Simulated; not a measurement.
# BaGd2NiO5, revPBE +U: a self-consistent calculation at fixed positions

Program: an electronic-structure code (development build), plane waves with its own PAW datasets. The cell is a known structure type with other elements put in, at an estimated volume. It was generated, and needn't be a real material.

## Input

Lengths are in Å, energies in eV and positions fractional. Keys for the starting density, mixing and convergence are left out.

```yaml
crystal:
  lattice:
    - [0.0, 5.828962, 0.0]
    - [3.750032, 0.0, 0.0]
    - [1.875016, 2.914481, -5.779227]
  atoms:
    - { symbol: Ba, position: [0.0, 0.0, 0.0] }
    - { symbol: Gd, position: [0.7033, 0.2033, 0.5934] }
    - { symbol: Gd, position: [0.2967, 0.7967, 0.4066] }
    - { symbol: Ni, position: [0.5, 0.5, 0.0] }
    - { symbol: O, position: [0.5, 0.0, 0.0] }
    - { symbol: O, position: [0.109, 0.351, 0.298] }
    - { symbol: O, position: [0.593, 0.351, 0.298] }
    - { symbol: O, position: [0.891, 0.649, 0.702] }
    - { symbol: O, position: [0.407, 0.649, 0.702] }
kpoints:
  mp_grid: { grid: [4, 5, 3], shift: [0.0, 0.5, 0.0] }
magnetization:
  spin_polarized: false
scf:
  occupations: { method: fermi_dirac }
hamiltonian:
  pseudopotentials: { kind: paw }
  xc: revpbe
  hubbard:
    projectors: all-electron-ortho-atomic
    sites:
      - { species: Gd, l: f, u_eff: 5.7 }
      - { species: Ni, l: d, u_eff: 3.27 }
basis:
  ecutwfc: 420
```

## Result

- Free energy: -33312.8274 eV per cell, -3701.4253 eV per atom (its zero depends on the PAW datasets)
- Energy extrapolated to zero smearing: -33312.6718 eV per cell
- Valence electrons: 94
- k-points at the start of the run: 31 (the crystal's symmetry wasn't imposed)
- Spin: not polarised

Electrons near each atom are the smooth valence density's integral over a sphere (radii in Å: Ba 1.40, Gd 1.40, Ni 1.38, O 0.95). The spheres may overlap, only waves up to 11 Å⁻¹ are summed, and the values aren't ionic charges.

| Atom | Electrons |
|---|---|
| Ba 1 | 7.37 |
| Gd 2 | 15.97 |
| Gd 3 | 15.97 |
| Ni 4 | 17.99 |
| O 5 | 5.77 |
| O 6 | 5.65 |
| O 7 | 5.65 |
| O 8 | 5.65 |
| O 9 | 5.65 |

Eigenvalues of the Hubbard occupation matrices (for one spin):

- Gd 2 4f: 0.01 0.01 0.01 0.65 1.00 1.00 1.00
- Gd 3 4f: 0.01 0.01 0.01 0.65 1.00 1.00 1.00
- Ni 4 3d: 0.52 0.77 0.98 0.99 0.99

Long-wave Fourier components of the smooth valence density, as its integral over the cell times exp(-iG·r), in electrons:

| h k l | d, Å | Re | Im |
|---|---|---|---|
| 0 0 1 | 5.779 | -2.61 | 0.00 |
| 1 0 0 | 5.205 | -24.1 | 0.00 |
| 1 0 1 | 5.205 | -24.1 | 0.00 |
| 0 1 0 | 3.567 | -9.96 | 0.00 |
| 0 1 1 | 3.567 | -9.96 | 0.00 |
| 1 0 2 | 3.214 | 3.39 | 0.00 |
| 1 0 -1 | 3.214 | 3.39 | 0.00 |
| 1 1 1 | 3.154 | -8.25 | 0.01 |
| 1 -1 0 | 3.154 | -8.25 | -0.01 |
| 2 0 1 | 2.914 | 23.7 | 0.00 |
| 0 0 2 | 2.890 | 14.1 | 0.00 |
| 1 1 0 | 2.768 | 27.8 | -0.01 |
| 1 1 2 | 2.768 | 27.8 | -0.01 |
| 1 -1 1 | 2.768 | 27.8 | 0.01 |

This state isn't known to be the ground state.
